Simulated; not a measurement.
# Zn2Sn2, r2SCANh: a self-consistent calculation at fixed positions

Program: an electronic-structure code (development build), plane waves with its own PAW datasets. The cell is a known structure type with other elements put in, then strained and with its atoms displaced. It was generated, and needn't be a real material.

## Input

Lengths are in Å, energies in eV and positions fractional. Keys for the starting density, mixing and convergence are left out.

```yaml
crystal:
  lattice:
    - [4.067056, 0.002574, -0.082777]
    - [-2.031299, 3.621035, 0.072933]
    - [-0.115138, 0.050664, 5.678434]
  atoms:
    - { symbol: Zn, position: [0.011943, 0.992766, 0.01658] }
    - { symbol: Zn, position: [0.014194, 0.030415, 0.510134] }
    - { symbol: Sn, position: [0.373408, 0.683481, 0.273272] }
    - { symbol: Sn, position: [0.725515, 0.345458, 0.782961] }
kpoints:
  mp_grid: { grid: [3, 3, 2], shift: [0, 0, 0] }
magnetization:
  spin_polarized: false
scf:
  occupations: { method: fermi_dirac }
hamiltonian:
  pseudopotentials: { kind: paw }
  xc: r2scanh
basis:
  ecutwfc: 500
```

## Result

The hybrid ran on the mesh above. Its free energy and density were then corrected to a 5×5×3 mesh, by adding the change that an r2SCAN run showed between the two meshes.

- Free energy: -18726.2617 eV per cell, -4681.5654 eV per atom (its zero depends on the PAW datasets)
- Valence electrons: 52
- k-points at the start of the run: 10
- Spin: not polarised

Electrons near each atom are the smooth valence density's integral over a sphere (radii in Å: Zn 1.40, Sn 1.40). The spheres may overlap, only waves up to 11 Å⁻¹ are summed, and the values aren't ionic charges.

| Atom | Electrons |
|---|---|
| Zn 1 | 11.39 |
| Zn 2 | 11.35 |
| Sn 3 | 12.30 |
| Sn 4 | 12.28 |

Long-wave Fourier components of the smooth valence density, as its integral over the cell times exp(-iG·r), in electrons:

| h k l | d, Å | Re | Im |
|---|---|---|---|
| 0 0 1 | 5.674 | 0.67 | -0.56 |
| 0 1 0 | 3.622 | 9.23 | -0.51 |
| 1 0 0 | 3.547 | 10.4 | 1.06 |
| 1 -1 0 | 3.542 | 8.07 | 2.12 |
| 0 1 1 | 3.078 | 14.0 | -2.10 |
| 1 -1 -1 | 3.066 | -13.8 | -0.96 |
| 1 0 -1 | 3.045 | 14.4 | -1.47 |
| 0 1 -1 | 3.029 | -14.5 | 1.11 |
| 1 0 1 | 2.972 | -13.0 | 6.63 |
| 1 -1 1 | 2.947 | 11.7 | -7.20 |
| 0 0 2 | 2.837 | 1.56 | 2.66 |
| 1 -1 -2 | 2.264 | 20.0 | 3.03 |
| 0 1 2 | 2.253 | 19.5 | -6.15 |
| 1 0 -2 | 2.245 | 20.0 | 1.46 |

This state isn't known to be the ground state.
